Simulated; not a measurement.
# ZrRh3, PBE: a self-consistent calculation at fixed positions

Program: an electronic-structure code (development build), plane waves with its own PAW datasets. The cell is strained, with displaced atoms. It was generated, and needn't be a real material.

## Input

Lengths are in Å, energies in eV and positions fractional. Keys for the starting density, mixing and convergence are left out.

```yaml
crystal:
  lattice:
    - [3.925175, 0.003469, -0.026994]
    - [0.003469, 4.000178, -0.095376]
    - [-0.026994, -0.095376, 3.806969]
  atoms:
    - { symbol: Zr, position: [0.000489, 0.994754, 0.988268] }
    - { symbol: Rh, position: [0.017529, 0.516109, 0.488761] }
    - { symbol: Rh, position: [0.504801, 0.98215, 0.516057] }
    - { symbol: Rh, position: [0.502244, 0.518079, 0.988554] }
kpoints:
  mp_grid: { grid: [5, 5, 5], shift: [0.5, 0.0, 0.5] }
magnetization:
  spin_polarized: false
scf:
  occupations: { method: fermi_dirac, width: 0.0603 }
  lower_state_search: "off"
hamiltonian:
  pseudopotentials: { kind: paw }
  xc: pbe
basis:
  ecutwfc: 420
```

## Result

- Free energy: -23394.9630 eV per cell, -5848.7407 eV per atom (its zero depends on the PAW datasets)
- Energy extrapolated to zero smearing: -23394.9452 eV per cell
- Valence electrons: 63
- k-points at the start of the run: 63
- Spin: not polarised

Electrons near each atom are the smooth valence density's integral over a sphere (radii in Å: Zr 1.40, Rh 1.40). The spheres may overlap, only waves up to 11 Å⁻¹ are summed, and the values aren't ionic charges.

| Atom | Electrons |
|---|---|
| Zr 1 | 10.35 |
| Rh 2 | 16.47 |
| Rh 3 | 16.50 |
| Rh 4 | 16.47 |

Long-wave Fourier components of the smooth valence density, as its integral over the cell times exp(-iG·r), in electrons:

| h k l | d, Å | Re | Im |
|---|---|---|---|
| 0 1 0 | 3.997 | -5.09 | 4.51 |
| 1 0 0 | 3.925 | -5.21 | -0.86 |
| 0 0 1 | 3.803 | -5.07 | 1.86 |
| 0 1 -1 | 2.825 | -4.40 | -2.24 |
| 1 1 0 | 2.802 | -4.46 | 0.19 |
| 1 -1 0 | 2.799 | -4.59 | 2.31 |
| 1 0 -1 | 2.751 | -4.43 | 2.92 |
| 1 0 1 | 2.712 | -4.62 | -1.09 |
| 0 1 1 | 2.690 | -4.56 | 0.58 |
| 1 1 -1 | 2.305 | 27.8 | -2.57 |
| 1 -1 1 | 2.281 | 27.6 | 0.08 |
| 1 -1 -1 | 2.228 | 27.0 | -1.13 |
| 1 1 1 | 2.210 | 26.7 | -1.27 |
| 0 2 0 | 1.998 | 22.6 | -1.14 |

This state isn't known to be the ground state.
